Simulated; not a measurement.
# F11Hf2VSr, PBE: a self-consistent calculation at fixed positions

Program: an electronic-structure code (development build), plane waves with its own PAW datasets. The cell is a known structure type with other elements put in, then strained and with its atoms displaced. It was generated, and needn't be a real material.

## Input

Lengths are in Å, energies in eV and positions fractional. Keys for the starting density, mixing and convergence are left out.

```yaml
crystal:
  lattice:
    - [4.592029, 3.405888, -0.010967]
    - [4.573922, -3.381497, 0.013089]
    - [3.424534, 0.033843, -6.945338]
  atoms:
    - { symbol: F, position: [0.278144, 0.251129, 0.878314] }
    - { symbol: F, position: [0.756623, 0.721955, 0.117255] }
    - { symbol: Hf, position: [0.513605, 0.500861, 0.76086] }
    - { symbol: Hf, position: [0.465733, 0.492694, 0.231508] }
    - { symbol: V, position: [0.018512, 0.01415, 0.482982] }
    - { symbol: F, position: [0.505954, 0.502988, 0.494005] }
    - { symbol: F, position: [0.191185, 0.813464, 0.682303] }
    - { symbol: F, position: [0.194165, 0.777086, 0.293397] }
    - { symbol: F, position: [0.798701, 0.222702, 0.287088] }
    - { symbol: F, position: [0.797496, 0.212399, 0.695169] }
    - { symbol: F, position: [0.32523, 0.652887, 0.013955] }
    - { symbol: F, position: [0.676071, 0.329269, 0.969592] }
    - { symbol: Sr, position: [0.019039, 0.98652, 0.973271] }
    - { symbol: F, position: [0.234974, 0.265542, 0.358609] }
    - { symbol: F, position: [0.748752, 0.752595, 0.63727] }
kpoints:
  mp_grid: { grid: [4, 4, 3], shift: [0.5, 0.0, 0.5] }
magnetization:
  spin_polarized: false
scf:
  occupations: { method: fermi_dirac }
  lower_state_search: "off"
hamiltonian:
  pseudopotentials: { kind: paw }
  xc: pbe
basis:
  ecutwfc: 420
```

## Result

- Free energy: -46807.9951 eV per cell, -3120.5330 eV per atom (its zero depends on the PAW datasets)
- Energy extrapolated to zero smearing: -46807.8114 eV per cell
- Valence electrons: 152
- k-points at the start of the run: 24
- Spin: not polarised

Electrons near each atom are the smooth valence density's integral over a sphere (radii in Å: F 0.96, Hf 1.40, V 1.40, Sr 1.40). The spheres may overlap, only waves up to 11 Å⁻¹ are summed, and the values aren't ionic charges.

| Atom | Electrons |
|---|---|
| F 1 | 6.79 |
| F 2 | 6.75 |
| Hf 3 | 24.51 |
| Hf 4 | 24.65 |
| V 5 | 12.43 |
| F 6 | 6.77 |
| F 7 | 6.75 |
| F 8 | 6.79 |
| F 9 | 6.73 |
| F 10 | 6.78 |
| F 11 | 6.87 |
| F 12 | 6.83 |
| Sr 13 | 8.29 |
| F 14 | 6.83 |
| F 15 | 6.74 |

Long-wave Fourier components of the smooth valence density, as its integral over the cell times exp(-iG·r), in electrons:

| h k l | d, Å | Re | Im |
|---|---|---|---|
| 0 0 1 | 6.946 | 0.15 | 0.10 |
| 1 0 0 | 5.238 | -29.6 | -4.14 |
| 0 1 0 | 5.230 | -34.7 | -1.86 |
| 1 0 1 | 4.915 | -19.7 | -1.75 |
| 0 1 1 | 4.873 | -10.9 | 3.11 |
| 1 1 1 | 4.520 | 3.99 | 4.40 |
| 1 1 0 | 4.111 | 74.2 | 1.52 |
| 0 1 -1 | 3.715 | -9.61 | -2.36 |
| 1 0 -1 | 3.702 | -1.48 | 2.42 |
| 1 1 2 | 3.532 | -23.1 | -3.36 |
| 0 0 2 | 3.473 | -25.8 | 1.06 |
| 1 -1 0 | 3.394 | 54.5 | -1.75 |
| 1 0 2 | 3.375 | 52.0 | 3.05 |
| 0 1 2 | 3.350 | 59.6 | 5.32 |

This state isn't known to be the ground state.
